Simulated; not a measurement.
# O2Sn2Ba6, PBE: a self-consistent calculation at fixed positions

Program: an electronic-structure code (development build), plane waves with its own PAW datasets. The cell is a crystal's, with a point defect. It was generated, and needn't be a real material.

## Input

Lengths are in Å, energies in eV and positions fractional. Keys for the starting density, mixing and convergence are left out.

```yaml
crystal:
  lattice:
    - [11.092223, 0.034747, -0.001005]
    - [0.017374, 5.630279, -0.009986]
    - [-0.000502, -0.009986, 5.568555]
  atoms:
    - { symbol: O, position: [0.245788, 0.521482, 0.436044] }
    - { symbol: O, position: [0.740453, 0.456476, 0.496426] }
    - { symbol: Sn, position: [0.998229, 0.971184, 0.996426] }
    - { symbol: Ba, position: [0.515451, 0.01049, 0.002176] }
    - { symbol: Ba, position: [0.959677, 0.466279, 0.501539] }
    - { symbol: Ba, position: [0.511734, 0.444327, 0.495161] }
    - { symbol: Ba, position: [0.25224, 0.00494, 0.50495] }
    - { symbol: Sn, position: [0.735295, 0.966214, 0.515003] }
    - { symbol: Ba, position: [0.250351, 0.473798, 0.958831] }
    - { symbol: Ba, position: [0.750867, 0.431655, 0.000893] }
kpoints:
  mp_grid: { grid: [2, 3, 3], shift: [0.0, 0.5, 0.0] }
magnetization:
  spin_polarized: false
scf:
  occupations: { method: fermi_dirac }
  lower_state_search: "off"
hamiltonian:
  pseudopotentials: { kind: paw }
  xc: pbe
basis:
  ecutwfc: 420
```

## Result

- Free energy: -48884.8825 eV per cell, -4888.4882 eV per atom (its zero depends on the PAW datasets)
- Energy extrapolated to zero smearing: -48884.7351 eV per cell
- Valence electrons: 100
- k-points at the start of the run: 10
- Spin: not polarised

Electrons near each atom are the smooth valence density's integral over a sphere (radii in Å: O 0.95, Sn 1.40, Ba 1.40). The spheres may overlap, only waves up to 11 Å⁻¹ are summed, and the values aren't ionic charges.

| Atom | Electrons |
|---|---|
| O 1 | 5.51 |
| O 2 | 5.57 |
| Sn 3 | 12.11 |
| Ba 4 | 7.43 |
| Ba 5 | 7.40 |
| Ba 6 | 7.43 |
| Ba 7 | 7.38 |
| Sn 8 | 12.09 |
| Ba 9 | 7.39 |
| Ba 10 | 7.39 |

Long-wave Fourier components of the smooth valence density, as the integral over the cell of the density times exp(-iG·r), in electrons:

| h k l | d, Å | Re | Im |
|---|---|---|---|
| 1 0 0 | 11.092 | 2.56 | 8.21 |
| 0 1 0 | 5.630 | -0.67 | -4.74 |
| 0 0 1 | 5.569 | -10.9 | 0.73 |
| 2 0 0 | 5.546 | -11.9 | -1.65 |
| 1 1 0 | 5.033 | 5.64 | 7.27 |
| 1 -1 0 | 5.008 | 1.94 | 0.77 |
| 1 0 -1 | 4.977 | 7.70 | -6.71 |
| 1 0 1 | 4.976 | 5.24 | -5.88 |
| 0 1 -1 | 3.966 | 10.0 | -2.11 |
| 2 1 0 | 3.963 | 11.3 | -2.88 |
| 0 1 1 | 3.952 | 10.4 | 2.41 |
| 2 -1 0 | 3.939 | 10.3 | -3.91 |
| 2 0 -1 | 3.930 | 20.3 | 0.23 |
| 2 0 1 | 3.929 | 20.2 | 0.08 |

This state isn't known to be the ground state.
